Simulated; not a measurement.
# W2Eu2O8, PBE: a self-consistent calculation at fixed positions

Program: an electronic-structure code (development build), plane waves with its own PAW datasets. The cell matches entry 1561850 of the Crystallography Open Database, at 1.044 times its volume per atom.

## Input

Lengths are in Å, energies in eV and positions fractional. Keys for the starting density, mixing and convergence are left out.

```yaml
crystal:
  lattice:
    - [0.0, 5.492583, 0.0]
    - [5.492583, 0.0, 0.0]
    - [2.746292, 2.746292, -6.060862]
  atoms:
    - { symbol: W, position: [0.375, 0.125, 0.75] }
    - { symbol: W, position: [0.625, 0.875, 0.25] }
    - { symbol: Eu, position: [0.875, 0.625, 0.75] }
    - { symbol: Eu, position: [0.125, 0.375, 0.25] }
    - { symbol: O, position: [0.2206, 0.346, 0.5866] }
    - { symbol: O, position: [0.846, 0.1928, 0.0866] }
    - { symbol: O, position: [0.6928, 0.0674, 0.5866] }
    - { symbol: O, position: [0.5674, 0.7206, 0.0866] }
    - { symbol: O, position: [0.7794, 0.654, 0.4134] }
    - { symbol: O, position: [0.154, 0.8072, 0.9134] }
    - { symbol: O, position: [0.3072, 0.9326, 0.4134] }
    - { symbol: O, position: [0.4326, 0.2794, 0.9134] }
kpoints:
  mp_grid: { grid: [4, 4, 3], shift: [0.0, 0.0, 0.0] }
magnetization:
  spin_polarized: false
scf:
  occupations: { method: fermi_dirac }
  lower_state_search: "off"
hamiltonian:
  pseudopotentials: { kind: paw }
  xc: pbe
basis:
  ecutwfc: 420
```

## Result

- Free energy: -42840.1931 eV per cell, -3570.0161 eV per atom (its zero depends on the PAW datasets)
- Energy extrapolated to zero smearing: -42839.2732 eV per cell
- Valence electrons: 110
- k-points at the start of the run: 26
- Spin: not polarised

Electrons near each atom are the smooth valence density's integral over a sphere (radii in Å: W 1.40, Eu 1.40, O 0.95). The spheres may overlap, only waves up to 11 Å⁻¹ are summed, and the values aren't ionic charges.

| Atom | Electrons |
|---|---|
| W 1 | 13.87 |
| W 2 | 13.87 |
| Eu 3 | 14.67 |
| Eu 4 | 14.67 |
| O 5 | 5.75 |
| O 6 | 5.75 |
| O 7 | 5.75 |
| O 8 | 5.75 |
| O 9 | 5.75 |
| O 10 | 5.75 |
| O 11 | 5.75 |
| O 12 | 5.75 |

Long-wave Fourier components of the smooth valence density, as its integral over the cell times exp(-iG·r), in electrons:

| h k l | d, Å | Re | Im |
|---|---|---|---|
| 0 1 0 | 5.003 | 1.71 | 0.00 |
| 0 1 1 | 5.003 | 1.71 | 0.00 |
| 1 0 0 | 5.003 | -1.71 | 0.00 |
| 1 0 1 | 5.003 | 1.71 | 0.00 |
| 1 1 0 | 3.270 | -37.5 | 0.00 |
| 1 1 2 | 3.270 | 37.5 | 0.00 |
| 1 -1 1 | 3.270 | 37.5 | 0.00 |
| 1 -1 -1 | 3.270 | -37.5 | 0.00 |
| 0 1 -1 | 3.255 | -4.01 | 0.00 |
| 1 0 -1 | 3.255 | -4.01 | 0.00 |
| 0 1 2 | 3.255 | -4.01 | 0.00 |
| 1 0 2 | 3.255 | 4.01 | 0.00 |
| 0 0 2 | 3.030 | -17.3 | 0.00 |
| 0 2 1 | 2.746 | 11.3 | 0.00 |

This state isn't known to be the ground state.
